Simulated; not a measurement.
# SbIn, r2SCAN: a self-consistent calculation at fixed positions

Program: an electronic-structure code (development build), plane waves with its own PAW datasets. The cell matches entry 1538815 of the Crystallography Open Database, at 1.046 times its volume per atom.

## Input

Lengths are in Å, energies in eV and positions fractional. Keys for the starting density, mixing and convergence are left out.

```yaml
crystal:
  lattice:
    - [0.0, 3.29185486, 3.29185486]
    - [3.29185486, 0.0, 3.29185486]
    - [3.29185486, 3.29185486, 0.0]
  atoms:
    - { symbol: Sb, position: [0.25, 0.25, 0.25] }
    - { symbol: In, position: [0.0, 0.0, 0.0] }
kpoints:
  mp_grid: { grid: [5, 5, 5], shift: [0.0, 0.0, 0.0] }
magnetization:
  spin_polarized: false
scf:
  occupations: { method: fermi_dirac }
  lower_state_search: "off"
hamiltonian:
  pseudopotentials: { kind: paw }
  xc: r2scan
basis:
  ecutwfc: 500
```

## Result

- Free energy: -12111.3940 eV per cell, -6055.6970 eV per atom (its zero depends on the PAW datasets)
- Energy extrapolated to zero smearing: -12111.3918 eV per cell
- Valence electrons: 28
- k-points at the start of the run: 10
- Spin: not polarised

Electrons near each atom are the smooth valence density's integral over a sphere (radii in Å: Sb 1.40, In 1.40). The spheres may overlap, only waves up to 11 Å⁻¹ are summed, and the values aren't ionic charges.

| Atom | Electrons |
|---|---|
| Sb 1 | 13.17 |
| In 2 | 11.43 |

Long-wave Fourier components of the smooth valence density, as its integral over the cell times exp(-iG·r), in electrons:

| h k l | d, Å | Re | Im |
|---|---|---|---|
| 0 0 1 | 3.801 | 9.00 | -10.6 |
| 0 1 0 | 3.801 | 9.00 | -10.6 |
| 1 0 0 | 3.801 | 9.00 | -10.6 |
| 1 1 1 | 3.801 | 9.00 | 10.6 |
| 0 1 1 | 3.292 | -1.43 | 0.00 |
| 1 0 1 | 3.292 | -1.43 | 0.00 |
| 1 1 0 | 3.292 | -1.43 | 0.00 |
| 1 -1 0 | 2.328 | 12.7 | 0.00 |
| 0 1 -1 | 2.328 | 12.7 | 0.00 |
| 1 0 -1 | 2.328 | 12.7 | 0.00 |
| 1 2 1 | 2.328 | 12.7 | 0.00 |
| 2 1 1 | 2.328 | 12.7 | 0.00 |
| 1 1 2 | 2.328 | 12.7 | 0.00 |
| 0 1 2 | 1.985 | 4.66 | 5.72 |

This state isn't known to be the ground state.
